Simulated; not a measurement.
# Tl2P2O8, PBE: a self-consistent calculation at fixed positions

Program: an electronic-structure code (development build), plane waves with its own PAW datasets. The cell is a slab in vacuum. It was generated, and needn't be a real material.

## Input

Lengths are in Å, energies in eV and positions fractional. Keys for the starting density, mixing and convergence are left out.

```yaml
crystal:
  lattice:
    - [8.462719, 0.0, 0.0]
    - [-0.340623, -4.807754, 0.0]
    - [0.0, 0.0, 20.75227155]
  atoms:
    - { symbol: Tl, position: [0.063985, 0.16015, 0.45030721] }
    - { symbol: Tl, position: [0.604714, 0.767608, 0.47937611] }
    - { symbol: P, position: [0.776826, 0.266118, 0.57520166] }
    - { symbol: P, position: [0.223388, 0.630744, 0.53905012] }
    - { symbol: O, position: [0.60752, 0.184624, 0.5666211] }
    - { symbol: O, position: [0.866049, 0.76002, 0.42479834] }
    - { symbol: O, position: [0.880962, 0.098867, 0.52753393] }
    - { symbol: O, position: [0.364037, 0.823623, 0.52089987] }
    - { symbol: O, position: [0.817909, 0.560342, 0.55446991] }
    - { symbol: O, position: [0.302158, 0.299439, 0.54208182] }
    - { symbol: O, position: [0.533929, 0.288607, 0.45935018] }
    - { symbol: O, position: [0.093589, 0.677176, 0.4877328] }
kpoints:
  mp_grid: { grid: [2, 4, 1], shift: [0.0, 0.0, 0.0] }
magnetization:
  spin_polarized: false
scf:
  occupations: { method: fermi_dirac }
hamiltonian:
  pseudopotentials: { kind: paw }
  xc: pbe
basis:
  ecutwfc: 420
```

## Result

- Free energy: -28924.6969 eV per cell, -2410.3914 eV per atom (its zero depends on the PAW datasets)
- Energy extrapolated to zero smearing: -28924.5461 eV per cell
- Valence electrons: 84
- k-points at the start of the run: 6
- Spin: not polarised

Electrons near each atom are the smooth valence density's integral over a sphere (radii in Å: Tl 1.40, P 1.39, O 0.95). The spheres may overlap, only waves up to 11 Å⁻¹ are summed, and the values aren't ionic charges.

| Atom | Electrons |
|---|---|
| Tl 1 | 11.08 |
| Tl 2 | 10.99 |
| P 3 | 8.57 |
| P 4 | 7.35 |
| O 5 | 5.80 |
| O 6 | 5.25 |
| O 7 | 5.76 |
| O 8 | 5.83 |
| O 9 | 5.79 |
| O 10 | 5.44 |
| O 11 | 5.26 |
| O 12 | 5.74 |

Long-wave Fourier components of the smooth valence density, as its integral over the cell times exp(-iG·r), in electrons:

| h k l | d, Å | Re | Im |
|---|---|---|---|
| 0 0 1 | 20.752 | -79.6 | 0.93 |
| 0 0 2 | 10.376 | 67.3 | -1.59 |
| 1 0 0 | 8.442 | 2.33 | 8.01 |
| 1 0 1 | 7.819 | -2.94 | -10.5 |
| 1 0 -1 | 7.819 | -0.67 | -3.15 |
| 0 0 3 | 6.917 | -50.0 | 1.84 |
| 1 0 2 | 6.548 | 2.27 | 9.92 |
| 1 0 -2 | 6.548 | -1.42 | -2.75 |
| 1 0 3 | 5.351 | -0.53 | -6.73 |
| 1 0 -3 | 5.351 | 3.25 | 8.00 |
| 0 0 4 | 5.188 | 31.3 | -1.71 |
| 0 1 0 | 4.808 | 2.82 | -0.85 |
| 0 1 1 | 4.684 | 0.88 | -1.90 |
| 0 1 -1 | 4.684 | -6.32 | 2.32 |

This state isn't known to be the ground state.
